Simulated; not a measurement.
# Pd2Ge2Th, PBE: a self-consistent calculation at fixed positions

Program: an electronic-structure code (development build), plane waves with its own PAW datasets. The cell is a known structure type with other elements put in, then strained and with its atoms displaced. It was generated, and needn't be a real material.

## Input

Lengths are in Å, energies in eV and positions fractional. Keys for the starting density, mixing and convergence are left out.

```yaml
crystal:
  lattice:
    - [0.02818, 4.242745, 0.000484]
    - [4.242443, 0.02818, -0.001969]
    - [2.137644, 2.134889, -5.022149]
  atoms:
    - { symbol: Pd, position: [0.757701, 0.247005, 0.48223] }
    - { symbol: Pd, position: [0.22059, 0.730779, 0.493167] }
    - { symbol: Ge, position: [0.367937, 0.321315, 0.261535] }
    - { symbol: Ge, position: [0.604558, 0.640924, 0.756266] }
    - { symbol: Th, position: [0.007158, 0.02543, 0.981865] }
kpoints:
  mp_grid: { grid: [5, 5, 4], shift: [0.0, 0.0, 0.0] }
magnetization:
  spin_polarized: false
scf:
  occupations: { method: fermi_dirac }
  lower_state_search: "off"
hamiltonian:
  pseudopotentials: { kind: paw }
  xc: pbe
basis:
  ecutwfc: 420
```

## Result

- Free energy: -35772.8527 eV per cell, -7154.5705 eV per atom (its zero depends on the PAW datasets)
- Energy extrapolated to zero smearing: -35772.8142 eV per cell
- Valence electrons: 76
- k-points at the start of the run: 51
- Spin: not polarised

Electrons near each atom are the smooth valence density's integral over a sphere (radii in Å: Pd 1.40, Ge 1.40, Th 1.40). The spheres may overlap, only waves up to 11 Å⁻¹ are summed, and the values aren't ionic charges.

| Atom | Electrons |
|---|---|
| Pd 1 | 17.64 |
| Pd 2 | 17.66 |
| Ge 3 | 13.52 |
| Ge 4 | 13.34 |
| Th 5 | 8.52 |

Long-wave Fourier components of the smooth valence density, as its integral over the cell times exp(-iG·r), in electrons:

| h k l | d, Å | Re | Im |
|---|---|---|---|
| 0 0 1 | 5.021 | -23.1 | -1.45 |
| 0 1 1 | 3.909 | -12.1 | -1.39 |
| 1 0 0 | 3.908 | -7.10 | -1.45 |
| 1 0 1 | 3.908 | -11.0 | -0.39 |
| 0 1 0 | 3.906 | -7.37 | -2.46 |
| 1 1 1 | 3.020 | 0.01 | -2.48 |
| 1 -1 0 | 2.980 | -0.92 | -0.14 |
| 0 1 2 | 2.629 | 13.2 | 0.34 |
| 1 0 -1 | 2.628 | 11.7 | 1.33 |
| 1 0 2 | 2.628 | 17.2 | 0.37 |
| 0 1 -1 | 2.627 | 19.4 | 1.88 |
| 1 1 2 | 2.588 | 24.6 | 6.17 |
| 1 1 0 | 2.587 | 19.5 | 1.61 |
| 1 -1 -1 | 2.564 | 26.9 | -1.48 |

This state isn't known to be the ground state.
